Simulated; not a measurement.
# O6W2, PBE with spin-orbit coupling: a self-consistent calculation at fixed positions

Program: an electronic-structure code (development build), plane waves with its own PAW datasets. The cell is strained, with displaced atoms. It was generated, and needn't be a real material.

## Input

Lengths are in Å, energies in eV and positions fractional. Keys for the starting density, mixing and convergence are left out.

```yaml
crystal:
  lattice:
    - [5.72147715, -0.06597694, 0.02942272]
    - [-0.06597694, 5.64464769, 0.07382743]
    - [0.01982513, 0.04974518, 3.85719759]
  atoms:
    - { symbol: O, position: [0.26465643, 0.26604809, 0.49017091] }
    - { symbol: O, position: [0.74555795, 0.76541642, 0.54721749] }
    - { symbol: W, position: [0.25395913, 0.24035862, 0.94391712], spin: 1, spin_axis: [0.00514, 0.0129, 0.9999] }
    - { symbol: W, position: [0.73701302, 0.73911167, 0.10070084], spin: 1, spin_axis: [0.00514, 0.0129, 0.9999] }
    - { symbol: O, position: [0.99885505, 0.98218743, 0.98388175] }
    - { symbol: O, position: [0.5028551, 0.99164885, 0.03088978] }
    - { symbol: O, position: [0.49570559, 0.48909684, 0.01207847] }
    - { symbol: O, position: [0.99785455, 0.51682789, 0.03687594] }
kpoints:
  mp_grid: { grid: [3, 3, 5], shift: [0.0, 0.5, 0.5] }
magnetization:
  noncollinear: true
  spin_orbit: true
scf:
  occupations: { method: gaussian, width: 0.0122 }
hamiltonian:
  pseudopotentials: { kind: paw_fr }
  xc: pbe
basis:
  ecutwfc: 420
```

## Result

- Free energy: -24224.0302 eV per cell, -3028.0038 eV per atom (its zero depends on the PAW datasets)
- Energy extrapolated to zero smearing: -24224.0302 eV per cell
- Valence electrons: 64
- k-points at the start of the run: 45
- Spin: spinor wavefunctions, with every site's spin moment under 0.01 μB

Electrons near each atom are the smooth valence density's integral over a sphere (radii in Å: O 0.95, W 1.40). The spheres may overlap, only waves up to 11 Å⁻¹ are summed, and the values aren't ionic charges.

| Atom | Electrons |
|---|---|
| O 1 | 5.80 |
| O 2 | 5.82 |
| W 3 | 12.85 |
| W 4 | 13.10 |
| O 5 | 5.62 |
| O 6 | 5.65 |
| O 7 | 5.69 |
| O 8 | 5.59 |

Long-wave Fourier components of the smooth valence density, as its integral over the cell times exp(-iG·r), in electrons:

| h k l | d, Å | Re | Im |
|---|---|---|---|
| 1 0 0 | 5.720 | -1.80 | 0.07 |
| 0 1 0 | 5.642 | -0.10 | 1.15 |
| 1 -1 0 | 4.065 | 28.4 | -1.01 |
| 1 1 0 | 3.971 | -27.9 | 1.05 |
| 0 0 1 | 3.856 | 25.5 | -3.02 |
| 0 1 1 | 3.223 | 5.69 | 1.69 |
| 1 0 1 | 3.213 | 5.34 | 0.14 |
| 1 0 -1 | 3.182 | -5.65 | -1.70 |
| 0 1 -1 | 3.146 | -5.41 | -1.49 |
| 2 0 0 | 2.860 | -4.55 | 0.07 |
| 0 2 0 | 2.821 | -4.60 | 1.02 |
| 1 -1 -1 | 2.813 | 3.19 | -3.10 |
| 1 1 1 | 2.803 | -3.40 | 1.52 |
| 1 -1 1 | 2.782 | 3.26 | -0.57 |

This state isn't known to be the ground state.
